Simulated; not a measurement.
# Al2PrAg3, r2SCAN: a self-consistent calculation at fixed positions

Program: an electronic-structure code (development build), plane waves with its own PAW datasets. The cell is a known structure type with other elements put in, then strained and with its atoms displaced. It was generated, and needn't be a real material.

## Input

Lengths are in Å, energies in eV and positions fractional. Keys for the starting density, mixing and convergence are left out.

```yaml
crystal:
  lattice:
    - [2.740142, 4.656864, -0.039101]
    - [-2.632379, 4.594647, 0.036759]
    - [-0.061629, -0.001098, 4.471018]
  atoms:
    - { symbol: Al, position: [0.346484, 0.291965, 0.021591], spin: 0.0 }
    - { symbol: Al, position: [0.635576, 0.690476, 0.03065], spin: 0.0 }
    - { symbol: Pr, position: [0.974283, 0.034493, 0.048536], spin: 2.0 }
    - { symbol: Ag, position: [0.477205, 0.516404, 0.605202], spin: 0.0 }
    - { symbol: Ag, position: [0.540991, 0.95509, 0.492487], spin: 0.0 }
    - { symbol: Ag, position: [0.974979, 0.496968, 0.521199], spin: 0.0 }
kpoints:
  mp_grid: { grid: [4, 4, 4], shift: [0.0, 0.0, 0.5] }
magnetization:
  spin_polarized: true
scf:
  occupations: { method: fermi_dirac, width: 0.0689 }
hamiltonian:
  pseudopotentials: { kind: paw }
  xc: r2scan
basis:
  ecutwfc: 500
```

## Result

- Free energy: -30841.4149 eV per cell, -5140.2358 eV per atom (its zero depends on the PAW datasets)
- Energy extrapolated to zero smearing: -30841.3795 eV per cell
- Valence electrons: 76
- k-points at the start of the run: 32
- Spin: collinear
- Total spin moment of the cell: about 2.9 μB

Electrons near each atom are the smooth valence density's integral over a sphere (radii in Å: Al 1.40, Pr 1.40, Ag 1.40). The spheres may overlap, only waves up to 11 Å⁻¹ are summed, and the values aren't ionic charges. The spin moments are the program's own, from other spheres that don't overlap.

| Atom | Electrons | Spin moment, μB |
|---|---|---|
| Al 1 | 2.23 | 0.03 |
| Al 2 | 2.38 | 0.02 |
| Pr 3 | 10.51 | 2.31 |
| Ag 4 | 18.39 | 0.01 |
| Ag 5 | 18.51 | 0.02 |
| Ag 6 | 18.37 | 0.01 |

Long-wave Fourier components of the smooth valence density, as its integral over the cell times exp(-iG·r), in electrons:

| h k l | d, Å | Re | Im |
|---|---|---|---|
| 1 0 0 | 4.691 | -8.57 | 5.60 |
| 1 1 0 | 4.625 | -8.51 | -3.22 |
| 0 1 0 | 4.598 | -8.71 | 3.76 |
| 0 0 1 | 4.470 | -32.4 | 7.90 |
| 1 0 -1 | 3.276 | 13.9 | 4.44 |
| 0 1 1 | 3.244 | 15.3 | -18.2 |
| 1 1 -1 | 3.214 | 21.0 | -3.57 |
| 1 1 1 | 3.214 | 20.6 | 7.12 |
| 1 0 1 | 3.197 | 16.4 | -10.4 |
| 0 1 -1 | 3.167 | 16.9 | 6.30 |
| 2 1 0 | 2.701 | -5.98 | -8.00 |
| 1 -1 0 | 2.685 | -5.34 | 8.88 |
| 1 2 0 | 2.647 | -6.24 | -1.66 |
| 2 0 0 | 2.346 | 31.6 | 2.15 |

This state isn't known to be the ground state. An open f shell has many self-consistent states, and a run often ends in a higher one.
